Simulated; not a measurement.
# Si2Ti6P4, PBE: a self-consistent calculation at fixed positions

Program: an electronic-structure code (development build), plane waves with its own PAW datasets. The cell is a known structure type with other elements put in, at an estimated volume. It was generated, and needn't be a real material.

## Input

Lengths are in Å, energies in eV and positions fractional. Keys for the starting density, mixing and convergence are left out.

```yaml
crystal:
  lattice:
    - [1.696206, 2.937913, 0.0]
    - [-1.696206, 2.937913, 0.0]
    - [0.0, 0.0, 19.513059]
  atoms:
    - { symbol: Si, position: [0.0, 0.0, 0.25] }
    - { symbol: Si, position: [0.0, 0.0, 0.75] }
    - { symbol: Ti, position: [0.3333, 0.3334, 0.3654] }
    - { symbol: Ti, position: [0.6666, 0.6667, 0.8654] }
    - { symbol: Ti, position: [0.3333, 0.3334, 0.1346] }
    - { symbol: Ti, position: [0.6667, 0.6667, 0.6346] }
    - { symbol: Ti, position: [0.0, 0.0, 0.0] }
    - { symbol: Ti, position: [0.0, 0.0, 0.5] }
    - { symbol: P, position: [0.6667, 0.6666, 0.0723] }
    - { symbol: P, position: [0.3334, 0.3333, 0.5723] }
    - { symbol: P, position: [0.6667, 0.6666, 0.4277] }
    - { symbol: P, position: [0.3333, 0.3333, 0.9277] }
kpoints:
  mp_grid: { grid: [6, 6, 1], shift: [0.0, 0.0, 0.5] }
magnetization:
  spin_polarized: false
scf:
  occupations: { method: fermi_dirac, width: 0.0151 }
  lower_state_search: "off"
hamiltonian:
  pseudopotentials: { kind: paw }
  xc: pbe
basis:
  ecutwfc: 420
```

## Result

- Free energy: -19300.9712 eV per cell, -1608.4143 eV per atom (its zero depends on the PAW datasets)
- Energy extrapolated to zero smearing: -19300.9684 eV per cell
- Valence electrons: 100
- k-points at the start of the run: 13
- Spin: not polarised

Electrons near each atom are the smooth valence density's integral over a sphere (radii in Å: Si 1.40, Ti 1.40, P 1.39). The spheres may overlap, only waves up to 11 Å⁻¹ are summed, and the values aren't ionic charges.

| Atom | Electrons |
|---|---|
| Si 1 | 2.91 |
| Si 2 | 2.91 |
| Ti 3 | 11.17 |
| Ti 4 | 11.17 |
| Ti 5 | 11.17 |
| Ti 6 | 11.17 |
| Ti 7 | 11.41 |
| Ti 8 | 11.41 |
| P 9 | 5.27 |
| P 10 | 5.27 |
| P 11 | 5.27 |
| P 12 | 5.27 |

Long-wave Fourier components of the smooth valence density, as its integral over the cell times exp(-iG·r), in electrons:

| h k l | d, Å | Re | Im |
|---|---|---|---|
| 0 0 2 | 9.757 | 21.3 | 0.00 |
| 0 0 4 | 4.878 | -16.7 | 0.00 |
| 0 0 6 | 3.252 | 16.0 | 0.00 |
| 0 1 0 | 2.938 | -1.53 | 0.00 |
| 1 0 0 | 2.938 | -1.53 | 0.00 |
| 1 1 0 | 2.938 | -1.53 | 0.00 |
| 0 1 1 | 2.905 | -15.7 | 0.01 |
| 0 1 -1 | 2.905 | 15.7 | -0.01 |
| 1 0 1 | 2.905 | -15.7 | -0.01 |
| 1 0 -1 | 2.905 | 15.7 | 0.00 |
| 1 1 1 | 2.905 | 15.7 | -0.01 |
| 1 1 -1 | 2.905 | -15.7 | 0.00 |
| 0 1 2 | 2.813 | 11.9 | 0.00 |
| 0 1 -2 | 2.813 | 11.9 | 0.00 |

This state isn't known to be the ground state.
